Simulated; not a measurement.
# EuF2, PBE +U: a self-consistent calculation at fixed positions

Program: an electronic-structure code (development build), plane waves with its own PAW datasets. The cell is a known structure type with other elements put in, at an estimated volume. It was generated, and needn't be a real material.

## Input

Lengths are in Å, energies in eV and positions fractional. Keys for the starting density, mixing and convergence are left out.

```yaml
crystal:
  lattice:
    - [0.0, 2.90816676, 2.90816676]
    - [2.90816676, 0.0, 2.90816676]
    - [2.90816676, 2.90816676, 0.0]
  atoms:
    - { symbol: Eu, position: [0.0, 0.0, 0.0], spin: 7.0 }
    - { symbol: F, position: [0.25, 0.25, 0.25] }
    - { symbol: F, position: [0.75, 0.75, 0.75] }
kpoints:
  mp_grid: { grid: [5, 5, 5], shift: [0.0, 0.0, 0.0] }
magnetization:
  spin_polarized: true
scf:
  occupations: { method: fermi_dirac, width: 0.0151 }
hamiltonian:
  pseudopotentials: { kind: paw }
  xc: pbe
  hubbard:
    projectors: all-electron-ortho-atomic
    sites: [{ species: Eu, l: f, u_eff: 6.94 }]
basis:
  ecutwfc: 420
```

## Result

- Free energy: -10388.7908 eV per cell, -3462.9303 eV per atom (its zero depends on the PAW datasets)
- Energy extrapolated to zero smearing: -10388.7908 eV per cell
- Valence electrons: 31
- k-points at the start of the run: 10
- Spin: collinear
- Total spin moment of the cell: about 7.0 μB

Electrons near each atom are the smooth valence density's integral over a sphere (radii in Å: Eu 1.40, F 0.96). The spheres may overlap, only waves up to 11 Å⁻¹ are summed, and the values aren't ionic charges. The spin moments are the program's own, from other spheres that don't overlap.

| Atom | Electrons | Spin moment, μB |
|---|---|---|
| Eu 1 | 14.87 | 6.79 |
| F 2 | 6.72 | -0.01 |
| F 3 | 6.72 | -0.01 |

Eigenvalues of the Hubbard occupation matrices (spin up; spin down):

- Eu 1 4f: 1.00 1.00 1.00 1.00 1.00 1.00 1.00; 0.00 0.00 0.00 0.00 0.00 0.00 0.01

Long-wave Fourier components of the smooth valence density, as its integral over the cell times exp(-iG·r), in electrons:

| h k l | d, Å | Re | Im |
|---|---|---|---|
| 0 0 1 | 3.358 | 10.8 | 0.00 |
| 0 1 0 | 3.358 | 10.8 | 0.00 |
| 1 0 0 | 3.358 | 10.8 | 0.00 |
| 1 1 1 | 3.358 | 10.8 | 0.00 |
| 0 1 1 | 2.908 | -1.30 | 0.00 |
| 1 0 1 | 2.908 | -1.30 | 0.00 |
| 1 1 0 | 2.908 | -1.30 | 0.00 |
| 0 1 -1 | 2.056 | 14.6 | 0.00 |
| 1 0 -1 | 2.056 | 14.6 | 0.00 |
| 1 1 2 | 2.056 | 14.6 | 0.00 |
| 1 2 1 | 2.056 | 14.6 | 0.00 |
| 1 -1 0 | 2.056 | 14.6 | 0.00 |
| 2 1 1 | 2.056 | 14.6 | 0.00 |
| 0 1 2 | 1.754 | 4.81 | 0.00 |

This state isn't known to be the ground state.
